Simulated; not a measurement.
# Ni4Y2, a composed functional: a self-consistent calculation at fixed positions

Program: an electronic-structure code (development build), plane waves with its own PAW datasets. The cell matches entry 1538213 of the Crystallography Open Database, at 0.988 times its volume per atom.

## Input

Lengths are in Å, energies in eV and positions fractional. Keys for the starting density, mixing and convergence are left out.

```yaml
crystal:
  lattice:
    - [0.0, 3.57606174, 3.57606174]
    - [3.57606174, 0.0, 3.57606174]
    - [3.57606174, 3.57606174, 0.0]
  atoms:
    - { symbol: Ni, position: [0.625, 0.625, 0.625] }
    - { symbol: Ni, position: [0.125, 0.625, 0.625] }
    - { symbol: Ni, position: [0.625, 0.625, 0.125] }
    - { symbol: Ni, position: [0.625, 0.125, 0.625] }
    - { symbol: "Y", position: [0.0, 0.0, 0.0] }
    - { symbol: "Y", position: [0.25, 0.25, 0.25] }
kpoints:
  mp_grid: { grid: [4, 4, 4], shift: [0.0, 0.0, 0.0] }
magnetization:
  spin_polarized: false
scf:
  occupations: { method: gaussian, width: 0.0514 }
  lower_state_search: "off"
hamiltonian:
  pseudopotentials: { kind: paw }
  xc:
    exchange: { pbe: { weight: 1.0, kappa: 0.757, mu: 0.2164 } }
    correlation: pbesol
basis:
  ecutwfc: 420
```

## Result

- Free energy: -31081.0698 eV per cell, -5180.1783 eV per atom (its zero depends on the PAW datasets)
- Energy extrapolated to zero smearing: -31081.0655 eV per cell
- Valence electrons: 94
- k-points at the start of the run: 8
- Spin: not polarised

Electrons near each atom are the smooth valence density's integral over a sphere (radii in Å: Ni 1.38, Y 1.40). The spheres may overlap, only waves up to 11 Å⁻¹ are summed, and the values aren't ionic charges.

| Atom | Electrons |
|---|---|
| Ni 1 | 17.81 |
| Ni 2 | 17.81 |
| Ni 3 | 17.81 |
| Ni 4 | 17.81 |
| Y 5 | 9.04 |
| Y 6 | 9.04 |

Long-wave Fourier components of the smooth valence density, as its integral over the cell times exp(-iG·r), in electrons:

| h k l | d, Å | Re | Im |
|---|---|---|---|
| 0 1 0 | 4.129 | -14.7 | 14.7 |
| 1 0 0 | 4.129 | -14.7 | 14.7 |
| 1 1 1 | 4.129 | -14.7 | -14.7 |
| 0 0 1 | 4.129 | -14.7 | 14.7 |
| 0 1 -1 | 2.529 | 8.38 | 0.00 |
| 1 0 -1 | 2.529 | 8.38 | 0.00 |
| 1 2 1 | 2.529 | 8.38 | 0.00 |
| 1 -1 0 | 2.529 | 8.38 | 0.00 |
| 2 1 1 | 2.529 | 8.38 | 0.00 |
| 1 1 2 | 2.529 | 8.38 | 0.00 |
| 0 2 1 | 2.156 | 19.0 | 19.0 |
| 1 2 0 | 2.156 | 19.0 | 19.0 |
| 1 -1 1 | 2.156 | 19.0 | -19.0 |
| 1 -1 -1 | 2.156 | 19.0 | 19.0 |

This state isn't known to be the ground state.
